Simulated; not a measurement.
# Al3Re3Rh3, HSE06: a self-consistent calculation at fixed positions

Program: an electronic-structure code (development build), plane waves with its own PAW datasets. The cell is a known structure type with other elements put in, at an estimated volume. It was generated, and needn't be a real material.

## Input

Lengths are in Å, energies in eV and positions fractional. Keys for the starting density, mixing and convergence are left out.

```yaml
crystal:
  lattice:
    - [3.215496, 5.569402, 0.0]
    - [-3.215496, 5.569402, 0.0]
    - [0.0, 0.0, 3.690764]
  atoms:
    - { symbol: Al, position: [0.2374, 0.7626, 0.0] }
    - { symbol: Al, position: [0.7626, 0.0, 0.0] }
    - { symbol: Al, position: [0.0, 0.2374, 0.0] }
    - { symbol: Re, position: [0.5806, 0.4194, 0.5] }
    - { symbol: Re, position: [0.4194, 0.0, 0.5] }
    - { symbol: Re, position: [0.0, 0.5806, 0.5] }
    - { symbol: Rh, position: [0.0, 0.0, 0.5] }
    - { symbol: Rh, position: [0.3333, 0.3334, 0.0] }
    - { symbol: Rh, position: [0.6667, 0.6666, 0.0] }
kpoints:
  mp_grid: { grid: [2, 2, 3], shift: [0, 0, 0] }
magnetization:
  spin_polarized: false
scf:
  occupations: { method: fermi_dirac }
hamiltonian:
  pseudopotentials: { kind: paw }
  xc: hse06
basis:
  ecutwfc: 420
```

## Result

The hybrid ran on the mesh above. Its free energy and density were then corrected to a 3×3×5 mesh, by adding the change that a PBE run showed between the two meshes.

- Free energy: -53434.0336 eV per cell, -5937.1148 eV per atom (its zero depends on the PAW datasets)
- Valence electrons: 105
- k-points at the start of the run: 6
- Spin: not polarised

Electrons near each atom are the smooth valence density's integral over a sphere (radii in Å: Al 1.40, Re 1.40, Rh 1.40). The spheres may overlap, only waves up to 11 Å⁻¹ are summed, and the values aren't ionic charges.

| Atom | Electrons |
|---|---|
| Al 1 | 2.71 |
| Al 2 | 2.71 |
| Al 3 | 2.71 |
| Re 4 | 13.45 |
| Re 5 | 13.45 |
| Re 6 | 13.45 |
| Rh 7 | 16.99 |
| Rh 8 | 16.74 |
| Rh 9 | 16.74 |

Long-wave Fourier components of the smooth valence density, as its integral over the cell times exp(-iG·r), in electrons:

| h k l | d, Å | Re | Im |
|---|---|---|---|
| 0 1 0 | 5.569 | -7.12 | 0.00 |
| 1 0 0 | 5.569 | -7.10 | 0.00 |
| 1 1 0 | 5.569 | -7.10 | 0.00 |
| 0 0 1 | 3.691 | -14.1 | 0.00 |
| 1 2 0 | 3.216 | 22.8 | -14.7 |
| 1 -1 0 | 3.216 | 22.8 | -14.7 |
| 2 1 0 | 3.216 | 22.8 | 14.7 |
| 0 1 1 | 3.076 | -15.0 | 0.00 |
| 0 1 -1 | 3.076 | -15.0 | 0.00 |
| 1 0 1 | 3.076 | -15.0 | 0.00 |
| 1 0 -1 | 3.076 | -15.0 | 0.00 |
| 1 1 1 | 3.076 | -15.0 | 0.00 |
| 1 1 -1 | 3.076 | -15.0 | 0.00 |
| 0 2 0 | 2.785 | 15.1 | 0.00 |

This state isn't known to be the ground state.
